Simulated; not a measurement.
# Hf2Ge4, a composed functional: a self-consistent calculation at fixed positions

Program: an electronic-structure code (development build), plane waves with its own PAW datasets. The cell is a known structure type with other elements put in, at an estimated volume, with no exact symmetry. It was generated, and needn't be a real material.

## Input

Lengths are in Å, energies in eV and positions fractional. Keys for the starting density, mixing and convergence are left out.

```yaml
crystal:
  lattice:
    - [3.90818007, 0.04111216, 0.03170457]
    - [1.87325433, -7.60672638, -0.20651529]
    - [-0.03140948, -0.11203692, -3.85713941]
  atoms:
    - { symbol: Hf, position: [0.093149, 0.794528, 0.7457] }
    - { symbol: Hf, position: [0.919465, 0.216327, 0.247635] }
    - { symbol: Ge, position: [0.753529, 0.494377, 0.76216] }
    - { symbol: Ge, position: [0.241709, 0.507437, 0.223427] }
    - { symbol: Ge, position: [0.459968, 0.124503, 0.801969] }
    - { symbol: Ge, position: [0.569083, 0.863679, 0.252182] }
kpoints:
  mp_grid: { grid: [5, 3, 5], shift: [0.0, 0.5, 0.0] }
magnetization:
  spin_polarized: false
scf:
  occupations: { method: cold, width: 0.1695 }
  lower_state_search: "off"
hamiltonian:
  pseudopotentials: { kind: paw }
  xc: { exchange: { rpbe: 0.28, b88: 0.72 }, correlation: pbe }
basis:
  ecutwfc: 420
```

## Result

- Free energy: -48718.6902 eV per cell, -8119.7817 eV per atom (its zero depends on the PAW datasets)
- Energy extrapolated to zero smearing: -48718.6902 eV per cell
- Valence electrons: 108
- k-points at the start of the run: 38
- Spin: not polarised

Electrons near each atom are the smooth valence density's integral over a sphere (radii in Å: Hf 1.40, Ge 1.40). The spheres may overlap, only waves up to 11 Å⁻¹ are summed, and the values aren't ionic charges.

| Atom | Electrons |
|---|---|
| Hf 1 | 23.94 |
| Hf 2 | 23.93 |
| Ge 3 | 12.97 |
| Ge 4 | 12.98 |
| Ge 5 | 13.05 |
| Ge 6 | 13.06 |

Long-wave Fourier components of the smooth valence density, as its integral over the cell times exp(-iG·r), in electrons:

| h k l | d, Å | Re | Im |
|---|---|---|---|
| 0 1 0 | 7.616 | 3.44 | 0.40 |
| 0 0 1 | 3.852 | 5.81 | -0.46 |
| 0 2 0 | 3.808 | -14.8 | 2.04 |
| 1 0 0 | 3.803 | 14.3 | 0.54 |
| 1 1 0 | 3.766 | 8.80 | -1.01 |
| 0 1 1 | 3.520 | -21.5 | -1.91 |
| 0 1 -1 | 3.360 | 20.2 | -4.45 |
| 1 -1 0 | 3.127 | -19.9 | 1.03 |
| 1 2 0 | 3.066 | -24.0 | 2.04 |
| 0 2 1 | 2.790 | 3.42 | -1.03 |
| 1 0 -1 | 2.747 | -7.48 | -0.20 |
| 1 1 -1 | 2.693 | 10.1 | -0.82 |
| 1 1 1 | 2.692 | -15.1 | 4.55 |
| 1 0 1 | 2.667 | 1.82 | -2.24 |

This state isn't known to be the ground state.
